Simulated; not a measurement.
# BrI2NLi6, PBE: a self-consistent calculation at fixed positions

Program: an electronic-structure code (development build), plane waves with its own PAW datasets. The cell is strained, with displaced atoms. It was generated, and needn't be a real material.

## Input

Lengths are in Å, energies in eV and positions fractional. Keys for the starting density, mixing and convergence are left out.

```yaml
crystal:
  lattice:
    - [-0.08054, 4.690314, 4.730212]
    - [4.604, 0.026151, 4.623521]
    - [4.564978, 4.544601, 0.065173]
  atoms:
    - { symbol: Br, position: [0.998513, 0.994209, 0.009218] }
    - { symbol: I, position: [0.74314, 0.746053, 0.754319] }
    - { symbol: I, position: [0.24721, 0.251359, 0.259376] }
    - { symbol: "N", position: [0.494438, 0.50293, 0.503462] }
    - { symbol: Li, position: [0.686428, 0.318288, 0.68036] }
    - { symbol: Li, position: [0.686922, 0.314684, 0.310851] }
    - { symbol: Li, position: [0.31544, 0.68413, 0.317849] }
    - { symbol: Li, position: [0.318136, 0.686359, 0.682418] }
    - { symbol: Li, position: [0.690348, 0.683511, 0.311984] }
    - { symbol: Li, position: [0.315059, 0.309479, 0.684957] }
kpoints:
  mp_grid: { grid: [4, 4, 4], shift: [0.0, 0.5, 0.5] }
magnetization:
  spin_polarized: false
scf:
  occupations: { method: fermi_dirac }
  lower_state_search: "off"
hamiltonian:
  pseudopotentials: { kind: paw }
  xc: pbe
basis:
  ecutwfc: 420
```

## Result

- Free energy: -19429.3452 eV per cell, -1942.9345 eV per atom (its zero depends on the PAW datasets)
- Energy extrapolated to zero smearing: -19429.3452 eV per cell
- Valence electrons: 64
- k-points at the start of the run: 32
- Spin: not polarised

Electrons near each atom are the smooth valence density's integral over a sphere (radii in Å: Br 1.40, I 1.40, N 1.02, Li 1.40). The spheres may overlap, only waves up to 11 Å⁻¹ are summed, and the values aren't ionic charges.

| Atom | Electrons |
|---|---|
| Br 1 | 6.09 |
| I 2 | 15.11 |
| I 3 | 15.11 |
| N 4 | 5.13 |
| Li 5 | 3.48 |
| Li 6 | 3.30 |
| Li 7 | 3.56 |
| Li 8 | 3.55 |
| Li 9 | 3.33 |
| Li 10 | 3.37 |

Long-wave Fourier components of the smooth valence density, as its integral over the cell times exp(-iG·r), in electrons:

| h k l | d, Å | Re | Im |
|---|---|---|---|
| 1 0 0 | 5.468 | -5.51 | -0.06 |
| 1 1 1 | 5.342 | -3.80 | -0.06 |
| 0 1 0 | 5.303 | -5.66 | 0.27 |
| 0 0 1 | 5.242 | -5.71 | -0.26 |
| 1 1 0 | 4.642 | -11.3 | -0.90 |
| 0 1 1 | 4.623 | -11.2 | 0.72 |
| 1 0 1 | 4.601 | -11.1 | 0.16 |
| 2 1 1 | 3.330 | 28.2 | 0.67 |
| 1 -1 0 | 3.304 | 28.1 | 0.49 |
| 1 0 -1 | 3.289 | 27.8 | 2.20 |
| 1 2 1 | 3.262 | 27.6 | -0.09 |
| 1 1 2 | 3.220 | 27.4 | -1.33 |
| 0 1 -1 | 3.209 | 27.3 | 1.33 |
| 2 1 0 | 2.838 | 0.29 | 0.06 |

This state isn't known to be the ground state.
